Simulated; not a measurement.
# Ca3B4Li4, PBE: a self-consistent calculation at fixed positions

Program: an electronic-structure code (development build), plane waves with its own PAW datasets. The cell is a known structure type with other elements put in, then strained and with its atoms displaced. It was generated, and needn't be a real material.

## Input

Lengths are in Å, energies in eV and positions fractional. Keys for the starting density, mixing and convergence are left out.

```yaml
crystal:
  lattice:
    - [0.035711, 4.124488, 0.108234]
    - [0.019371, 0.166343, 6.424004]
    - [6.922713, 2.037029, -3.137429]
  atoms:
    - { symbol: Ca, position: [0.503585, 0.988269, 0.959851] }
    - { symbol: B, position: [0.007589, 0.318361, 0.97586] }
    - { symbol: B, position: [0.000848, 0.703317, 0.034386] }
    - { symbol: B, position: [0.303516, 0.227485, 0.413959] }
    - { symbol: B, position: [0.679594, 0.77451, 0.557276] }
    - { symbol: Ca, position: [0.380732, 0.617106, 0.258255] }
    - { symbol: Ca, position: [0.615087, 0.37107, 0.75718] }
    - { symbol: Li, position: [0.830155, 0.344906, 0.339902] }
    - { symbol: Li, position: [0.197237, 0.985749, 0.632092] }
    - { symbol: Li, position: [0.821203, 0.014075, 0.368948] }
    - { symbol: Li, position: [0.157083, 0.597644, 0.631768] }
kpoints:
  mp_grid: { grid: [5, 3, 3], shift: [0.0, 0.0, 0.5] }
magnetization:
  spin_polarized: false
scf:
  occupations: { method: fermi_dirac }
  lower_state_search: "off"
hamiltonian:
  pseudopotentials: { kind: paw }
  xc: pbe
basis:
  ecutwfc: 420
```

## Result

- Free energy: -6887.0252 eV per cell, -626.0932 eV per atom (its zero depends on the PAW datasets)
- Energy extrapolated to zero smearing: -6886.8793 eV per cell
- Valence electrons: 54
- k-points at the start of the run: 23
- Spin: not polarised

Electrons near each atom are the smooth valence density's integral over a sphere (radii in Å: Ca 1.40, B 1.15, Li 1.40). The spheres may overlap, only waves up to 11 Å⁻¹ are summed, and the values aren't ionic charges.

| Atom | Electrons |
|---|---|
| Ca 1 | 8.43 |
| B 2 | 2.31 |
| B 3 | 2.25 |
| B 4 | 2.31 |
| B 5 | 2.34 |
| Ca 6 | 8.48 |
| Ca 7 | 8.48 |
| Li 8 | 2.92 |
| Li 9 | 2.94 |
| Li 10 | 2.90 |
| Li 11 | 2.89 |

Long-wave Fourier components of the smooth valence density, as its integral over the cell times exp(-iG·r), in electrons:

| h k l | d, Å | Re | Im |
|---|---|---|---|
| 0 0 1 | 6.914 | 1.92 | 1.27 |
| 0 1 0 | 5.833 | -2.99 | -0.37 |
| 0 1 -1 | 5.809 | -2.48 | -2.09 |
| 1 0 1 | 3.967 | -8.75 | -1.43 |
| 1 0 0 | 3.930 | -10.7 | -0.18 |
| 0 1 1 | 3.753 | 9.13 | 1.74 |
| 0 1 -2 | 3.734 | 7.47 | -1.00 |
| 1 1 0 | 3.552 | 4.62 | 0.37 |
| 0 0 2 | 3.457 | -3.03 | 4.22 |
| 1 -1 1 | 3.388 | 5.03 | -2.58 |
| 0 2 -1 | 3.209 | 13.8 | -0.08 |
| 1 1 1 | 3.182 | -5.74 | -2.47 |
| 1 1 -1 | 3.137 | -5.98 | 1.74 |
| 1 0 2 | 3.098 | 0.16 | -3.81 |

This state isn't known to be the ground state.
